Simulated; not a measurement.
# Ti8C4S4, r2SCAN: a self-consistent calculation at fixed positions

Program: an electronic-structure code (development build), plane waves with its own PAW datasets. The cell is a slab in vacuum. It was generated, and needn't be a real material.

## Input

Lengths are in Å, energies in eV and positions fractional. Keys for the starting density, mixing and convergence are left out.

```yaml
crystal:
  lattice:
    - [3.195039, 0.0, 0.0]
    - [0.359962, 11.116236, 0.0]
    - [0.0, 0.0, 14.405445]
  atoms:
    - { symbol: Ti, position: [0.419448, 0.09565, 0.035453] }
    - { symbol: Ti, position: [0.935007, 0.094493, 0.22712] }
    - { symbol: Ti, position: [0.931042, 0.602357, 0.093731] }
    - { symbol: Ti, position: [0.428012, 0.593845, 0.292009] }
    - { symbol: Ti, position: [0.4223, 0.400042, 0.033707] }
    - { symbol: Ti, position: [0.932435, 0.399371, 0.226201] }
    - { symbol: Ti, position: [0.927001, 0.897067, 0.096647] }
    - { symbol: Ti, position: [0.469831, 0.891358, 0.290926] }
    - { symbol: C, position: [0.430287, 0.997096, 0.159465] }
    - { symbol: C, position: [0.956347, 0.991278, 0.354227] }
    - { symbol: C, position: [0.451908, 0.497532, 0.161703] }
    - { symbol: C, position: [0.959672, 0.486477, 0.359127] }
    - { symbol: S, position: [0.933378, 0.247667, 0.097547] }
    - { symbol: S, position: [0.467342, 0.243405, 0.293183] }
    - { symbol: S, position: [0.425769, 0.748273, 0.032366] }
    - { symbol: S, position: [0.946113, 0.744919, 0.226662] }
kpoints:
  mp_grid: { grid: [6, 2, 1], shift: [0.5, 0.5, 0.0] }
magnetization:
  spin_polarized: false
scf:
  occupations: { method: fermi_dirac }
  lower_state_search: "off"
hamiltonian:
  pseudopotentials: { kind: paw }
  xc: r2scan
basis:
  ecutwfc: 500
```

## Result

- Free energy: -24671.9103 eV per cell, -1541.9944 eV per atom (its zero depends on the PAW datasets)
- Energy extrapolated to zero smearing: -24671.7232 eV per cell
- Valence electrons: 136
- k-points at the start of the run: 6
- Spin: not polarised

Electrons near each atom are the smooth valence density's integral over a sphere (radii in Å: Ti 1.40, C 1.06, S 1.32). The spheres may overlap, only waves up to 11 Å⁻¹ are summed, and the values aren't ionic charges.

| Atom | Electrons |
|---|---|
| Ti 1 | 10.91 |
| Ti 2 | 11.26 |
| Ti 3 | 11.10 |
| Ti 4 | 11.09 |
| Ti 5 | 10.86 |
| Ti 6 | 11.26 |
| Ti 7 | 11.15 |
| Ti 8 | 11.15 |
| C 9 | 3.97 |
| C 10 | 3.49 |
| C 11 | 3.95 |
| C 12 | 3.43 |
| S 13 | 5.62 |
| S 14 | 5.40 |
| S 15 | 5.51 |
| S 16 | 5.67 |

Long-wave Fourier components of the smooth valence density, as the integral over the cell of the density times exp(-iG·r), in electrons:

| h k l | d, Å | Re | Im |
|---|---|---|---|
| 0 0 1 | 14.405 | 48.2 | -92.4 |
| 0 1 0 | 11.116 | -0.14 | 0.86 |
| 0 1 1 | 8.801 | 3.00 | -3.35 |
| 0 1 -1 | 8.801 | -2.43 | -3.22 |
| 0 0 2 | 7.203 | -19.6 | -30.1 |
| 0 1 2 | 6.045 | -1.79 | -3.74 |
| 0 1 -2 | 6.045 | 1.37 | -2.46 |
| 0 2 0 | 5.558 | 20.4 | 1.31 |
| 0 2 1 | 5.186 | 3.30 | -16.0 |
| 0 2 -1 | 5.186 | 1.14 | 15.0 |
| 0 0 3 | 4.802 | 19.1 | -2.97 |
| 0 1 3 | 4.408 | 2.69 | 0.70 |
| 0 1 -3 | 4.408 | -3.83 | 0.93 |
| 0 2 2 | 4.400 | -5.77 | -2.26 |

This state isn't known to be the ground state.
